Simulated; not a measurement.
# Br4Cd2, PBE: a self-consistent calculation at fixed positions

Program: an electronic-structure code (development build), plane waves with its own PAW datasets. The cell is strained, with displaced atoms. It was generated, and needn't be a real material.

## Input

Lengths are in Å, energies in eV and positions fractional. Keys for the starting density, mixing and convergence are left out.

```yaml
crystal:
  lattice:
    - [1.923059, 3.38987, 0.067703]
    - [-2.03007, 3.451653, -0.033172]
    - [0.317965, 0.062841, 12.239206]
  atoms:
    - { symbol: Br, position: [0.362529, 0.325598, 0.000859] }
    - { symbol: Br, position: [0.682763, 0.676103, 0.501586] }
    - { symbol: Cd, position: [0.322643, 0.358862, 0.380237] }
    - { symbol: Cd, position: [0.6449, 0.669771, 0.875519] }
    - { symbol: Br, position: [0.025905, 0.013666, 0.261621] }
    - { symbol: Br, position: [0.980638, 0.98577, 0.754759] }
kpoints:
  mp_grid: { grid: [5, 5, 2], shift: [0.5, 0.0, 0.0] }
magnetization:
  spin_polarized: false
scf:
  occupations: { method: fermi_dirac }
  lower_state_search: "off"
hamiltonian:
  pseudopotentials: { kind: paw }
  xc: pbe
basis:
  ecutwfc: 420
```

## Result

- Free energy: -27646.4627 eV per cell, -4607.7438 eV per atom (its zero depends on the PAW datasets)
- Energy extrapolated to zero smearing: -27646.4627 eV per cell
- Valence electrons: 68
- k-points at the start of the run: 26
- Spin: not polarised

Electrons near each atom are the smooth valence density's integral over a sphere (radii in Å: Br 1.40, Cd 1.40). The spheres may overlap, only waves up to 11 Å⁻¹ are summed, and the values aren't ionic charges.

| Atom | Electrons |
|---|---|
| Br 1 | 6.11 |
| Br 2 | 6.14 |
| Cd 3 | 18.71 |
| Cd 4 | 18.67 |
| Br 5 | 6.13 |
| Br 6 | 6.12 |

Long-wave Fourier components of the smooth valence density, as its integral over the cell times exp(-iG·r), in electrons:

| h k l | d, Å | Re | Im |
|---|---|---|---|
| 0 0 1 | 12.226 | -0.68 | 0.46 |
| 0 0 2 | 6.113 | 1.38 | 36.5 |
| 0 0 3 | 4.075 | -0.49 | -0.97 |
| 0 1 0 | 3.467 | -12.4 | 1.48 |
| 1 1 0 | 3.419 | -8.45 | 0.28 |
| 1 0 0 | 3.373 | -12.0 | -1.13 |
| 0 1 -1 | 3.371 | 18.7 | 9.60 |
| 1 1 1 | 3.303 | 17.6 | -12.8 |
| 0 1 1 | 3.301 | -15.4 | 12.2 |
| 1 0 1 | 3.294 | -20.2 | 9.86 |
| 1 1 -1 | 3.283 | -15.4 | -13.0 |
| 1 0 -1 | 3.211 | 14.8 | 13.5 |
| 0 1 -2 | 3.068 | -7.88 | 13.9 |
| 0 0 4 | 3.057 | -15.5 | 0.59 |

This state isn't known to be the ground state.
